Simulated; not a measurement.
# Ir8Ca4, a composed functional: a self-consistent calculation at fixed positions

Program: an electronic-structure code (development build), plane waves with its own PAW datasets. The cell is a known structure type with other elements put in, at an estimated volume. It was generated, and needn't be a real material.

## Input

Lengths are in Å, energies in eV and positions fractional. Keys for the starting density, mixing and convergence are left out.

```yaml
crystal:
  lattice:
    - [5.56079412, 0.0, 0.0]
    - [-2.78039756, 4.81579407, 0.0]
    - [0.0, 0.0, 9.02055735]
  atoms:
    - { symbol: Ir, position: [0.0, 0.0, 0.0] }
    - { symbol: Ir, position: [0.0, 0.0, 0.5] }
    - { symbol: Ir, position: [0.82807, 0.65614, 0.25] }
    - { symbol: Ir, position: [0.17193, 0.82807, 0.75] }
    - { symbol: Ir, position: [0.34386, 0.17193, 0.25] }
    - { symbol: Ir, position: [0.17193, 0.34386, 0.75] }
    - { symbol: Ir, position: [0.82807, 0.17193, 0.25] }
    - { symbol: Ir, position: [0.65614, 0.82807, 0.75] }
    - { symbol: Ca, position: [0.3333, 0.6667, 0.0677] }
    - { symbol: Ca, position: [0.6666, 0.3333, 0.5677] }
    - { symbol: Ca, position: [0.3333, 0.6667, 0.4323] }
    - { symbol: Ca, position: [0.6667, 0.3334, 0.9323] }
kpoints:
  mp_grid: { grid: [4, 4, 2], shift: [0.0, 0.0, 0.0] }
magnetization:
  spin_polarized: false
scf:
  occupations: { method: cold, width: 0.2267 }
  lower_state_search: "off"
hamiltonian:
  pseudopotentials: { kind: paw }
  xc: { exchange: r2scan, correlation: pbesol }
basis:
  ecutwfc: 500
```

## Result

- Free energy: -103000.0861 eV per cell, -8583.3405 eV per atom (its zero depends on the PAW datasets)
- Energy extrapolated to zero smearing: -103000.1187 eV per cell
- Valence electrons: 176
- k-points at the start of the run: 14
- Spin: not polarised

Electrons near each atom are the smooth valence density's integral over a sphere (radii in Å: Ir 1.40, Ca 1.40). The spheres may overlap, only waves up to 11 Å⁻¹ are summed, and the values aren't ionic charges.

| Atom | Electrons |
|---|---|
| Ir 1 | 15.82 |
| Ir 2 | 15.82 |
| Ir 3 | 15.88 |
| Ir 4 | 15.88 |
| Ir 5 | 15.88 |
| Ir 6 | 15.88 |
| Ir 7 | 15.88 |
| Ir 8 | 15.88 |
| Ca 9 | 8.45 |
| Ca 10 | 8.45 |
| Ca 11 | 8.45 |
| Ca 12 | 8.45 |

Long-wave Fourier components of the smooth valence density, as the integral over the cell of the density times exp(-iG·r), in electrons:

| h k l | d, Å | Re | Im |
|---|---|---|---|
| 0 1 0 | 4.816 | 22.7 | 0.00 |
| 1 0 0 | 4.816 | 22.7 | 0.00 |
| 1 -1 0 | 4.816 | 22.7 | 0.00 |
| 0 0 2 | 4.510 | -33.8 | 0.00 |
| 0 1 1 | 4.248 | -13.9 | 0.00 |
| 0 1 -1 | 4.248 | 13.9 | 0.00 |
| 1 0 1 | 4.248 | 13.9 | 0.00 |
| 1 0 -1 | 4.248 | -13.9 | 0.00 |
| 1 -1 1 | 4.248 | -13.9 | 0.00 |
| 1 -1 -1 | 4.248 | 13.9 | 0.00 |
| 0 1 2 | 3.292 | 5.54 | 0.00 |
| 0 1 -2 | 3.292 | 5.55 | 0.00 |
| 1 0 2 | 3.292 | 5.54 | 0.00 |
| 1 0 -2 | 3.292 | 5.55 | 0.00 |

This state isn't known to be the ground state.
